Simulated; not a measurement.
# SmC6O6, a composed functional: a self-consistent calculation at fixed positions

Program: an electronic-structure code (development build), plane waves with its own PAW datasets. The system is an isolated atom, molecule or cluster in a periodic box.

## Input

Lengths are in Å, energies in eV and positions fractional. Keys for the starting density, mixing and convergence are left out.

```yaml
crystal:
  lattice:
    - [14.345642, 0.0, 0.0]
    - [0.0, 14.296154, 0.0]
    - [0.0, 0.0, 14.333524]
  atoms:
    - { symbol: Sm, position: [0.500954278, 0.499840607, 0.49839256], spin: 5 }
    - { symbol: C, position: [0.596309572, 0.558979027, 0.353957856] }
    - { symbol: O, position: [0.634287257, 0.586778542, 0.289964415] }
    - { symbol: C, position: [0.651266827, 0.408677155, 0.55573705] }
    - { symbol: O, position: [0.710280532, 0.361890427, 0.571639859] }
    - { symbol: C, position: [0.402098704, 0.440036609, 0.64480123] }
    - { symbol: O, position: [0.364874454, 0.412968643, 0.710035585] }
    - { symbol: C, position: [0.353439926, 0.594961383, 0.443646967] }
    - { symbol: O, position: [0.289719468, 0.634346166, 0.41757844] }
    - { symbol: C, position: [0.442339679, 0.353012966, 0.399912057] }
    - { symbol: O, position: [0.417919765, 0.290722374, 0.357987125] }
    - { symbol: C, position: [0.556112935, 0.647871676, 0.595971982] }
    - { symbol: O, position: [0.580671644, 0.709277626, 0.64071684] }
kpoints:
  mp_grid: { grid: [1, 1, 1], shift: [0.0, 0.0, 0.0] }
magnetization:
  spin_polarized: true
scf:
  occupations: { method: fermi_dirac }
hamiltonian:
  pseudopotentials: { kind: paw }
  xc:
    exchange: { pbe: { weight: 1.0, kappa: 1.192, mu: 0.1056 } }
    correlation: pbe
basis:
  ecutwfc: 420
```

## Result

- Free energy: -12923.0241 eV per cell, -994.0788 eV per atom (its zero depends on the PAW datasets)
- Energy extrapolated to zero smearing: -12922.7911 eV per cell
- Valence electrons: 76
- k-points at the start of the run: 1
- Spin: collinear
- Total spin moment of the cell: about 8.0 μB

Electrons near each atom are the smooth valence density's integral over a sphere (radii in Å: Sm 1.40, C 1.06, O 0.95). The spheres may overlap, only waves up to 11 Å⁻¹ are summed, and the values aren't ionic charges. The spin moments are the program's own, from other spheres that don't overlap.

| Atom | Electrons | Spin moment, μB |
|---|---|---|
| Sm 1 | 13.77 | 5.61 |
| C 2 | 4.77 | 0.02 |
| O 3 | 5.98 | 0.04 |
| C 4 | 4.96 | 0.02 |
| O 5 | 6.05 | 0.03 |
| C 6 | 4.73 | 0.02 |
| O 7 | 5.96 | 0.04 |
| C 8 | 4.77 | 0.02 |
| O 9 | 5.98 | 0.04 |
| C 10 | 4.81 | 0.02 |
| O 11 | 5.99 | 0.04 |
| C 12 | 4.74 | 0.02 |
| O 13 | 5.97 | 0.04 |

Long-wave Fourier components of the smooth valence density, as its integral over the cell times exp(-iG·r), in electrons:

| h k l | d, Å | Re | Im |
|---|---|---|---|
| 1 0 0 | 14.346 | -54.7 | 0.01 |
| 0 0 1 | 14.334 | -54.6 | -0.67 |
| 0 1 0 | 14.296 | -54.6 | -0.01 |
| 1 0 1 | 10.140 | 38.1 | 0.14 |
| 1 0 -1 | 10.140 | 40.9 | -0.66 |
| 1 1 0 | 10.126 | 37.8 | -0.11 |
| 1 -1 0 | 10.126 | 41.6 | 0.13 |
| 0 1 1 | 10.122 | 41.2 | 0.60 |
| 0 1 -1 | 10.122 | 38.5 | -0.45 |
| 1 1 1 | 8.271 | -32.7 | -0.26 |
| 1 1 -1 | 8.271 | -33.0 | 0.80 |
| 1 -1 1 | 8.271 | -32.6 | -0.13 |
| 1 -1 -1 | 8.271 | -19.7 | 0.18 |
| 2 0 0 | 7.173 | 14.3 | 0.02 |

This state isn't known to be the ground state.
